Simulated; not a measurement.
# Ge4, a composed functional: a self-consistent calculation at fixed positions

Program: an electronic-structure code (development build), plane waves with its own PAW datasets. The cell is a known structure type with other elements put in, at an estimated volume, with no exact symmetry. It was generated, and needn't be a real material.

## Input

Lengths are in Å, energies in eV and positions fractional. Keys for the starting density, mixing and convergence are left out.

```yaml
crystal:
  lattice:
    - [4.36226959, -0.04810804, -0.07916099]
    - [-0.04810804, 4.28773518, -0.11615373]
    - [-0.07591216, -0.11138621, 4.10202599]
  atoms:
    - { symbol: Ge, position: [0.009432, 0.54985, 0.473565] }
    - { symbol: Ge, position: [0.513215, 0.034885, 0.497478] }
    - { symbol: Ge, position: [0.989489, 0.972632, 0.978364] }
    - { symbol: Ge, position: [0.486911, 0.542705, 0.021113] }
kpoints:
  mp_grid: { grid: [4, 4, 5], shift: [0.5, 0.0, 0.0] }
magnetization:
  spin_polarized: false
scf:
  occupations: { method: gaussian, width: 0.2986 }
  lower_state_search: "off"
hamiltonian:
  pseudopotentials: { kind: paw }
  xc:
    exchange: { pbe: { weight: 1.0, kappa: 0.604, mu: 0.2332 } }
    correlation: lyp
basis:
  ecutwfc: 420
```

## Result

- Free energy: -17188.2324 eV per cell, -4297.0581 eV per atom (its zero depends on the PAW datasets)
- Energy extrapolated to zero smearing: -17188.2019 eV per cell
- Valence electrons: 56
- k-points at the start of the run: 40
- Spin: not polarised

Electrons near each atom are the smooth valence density's integral over a sphere (radii in Å: Ge 1.40). The spheres may overlap, only waves up to 11 Å⁻¹ are summed, and the values aren't ionic charges.

| Atom | Electrons |
|---|---|
| Ge 1 | 12.79 |
| Ge 2 | 12.73 |
| Ge 3 | 12.82 |
| Ge 4 | 12.75 |

Long-wave Fourier components of the smooth valence density, as its integral over the cell times exp(-iG·r), in electrons:

| h k l | d, Å | Re | Im |
|---|---|---|---|
| 1 0 0 | 4.359 | 0.05 | 0.09 |
| 0 1 0 | 4.282 | 0.52 | 5.98 |
| 0 0 1 | 4.095 | -0.03 | -1.99 |
| 1 -1 0 | 3.092 | -0.24 | -1.47 |
| 0 1 -1 | 3.044 | -0.73 | -0.56 |
| 1 0 -1 | 3.042 | 0.40 | -1.54 |
| 1 1 0 | 3.019 | 0.67 | 6.93 |
| 1 0 1 | 2.930 | -0.16 | 0.73 |
| 0 1 1 | 2.882 | 0.41 | 7.06 |
| 1 1 -1 | 2.509 | 32.8 | -6.71 |
| 1 -1 1 | 2.483 | 33.3 | 6.91 |
| 1 -1 -1 | 2.452 | 32.7 | 3.68 |
| 1 1 1 | 2.358 | 31.5 | -3.60 |
| 2 0 0 | 2.180 | 30.9 | 0.09 |

This state isn't known to be the ground state.
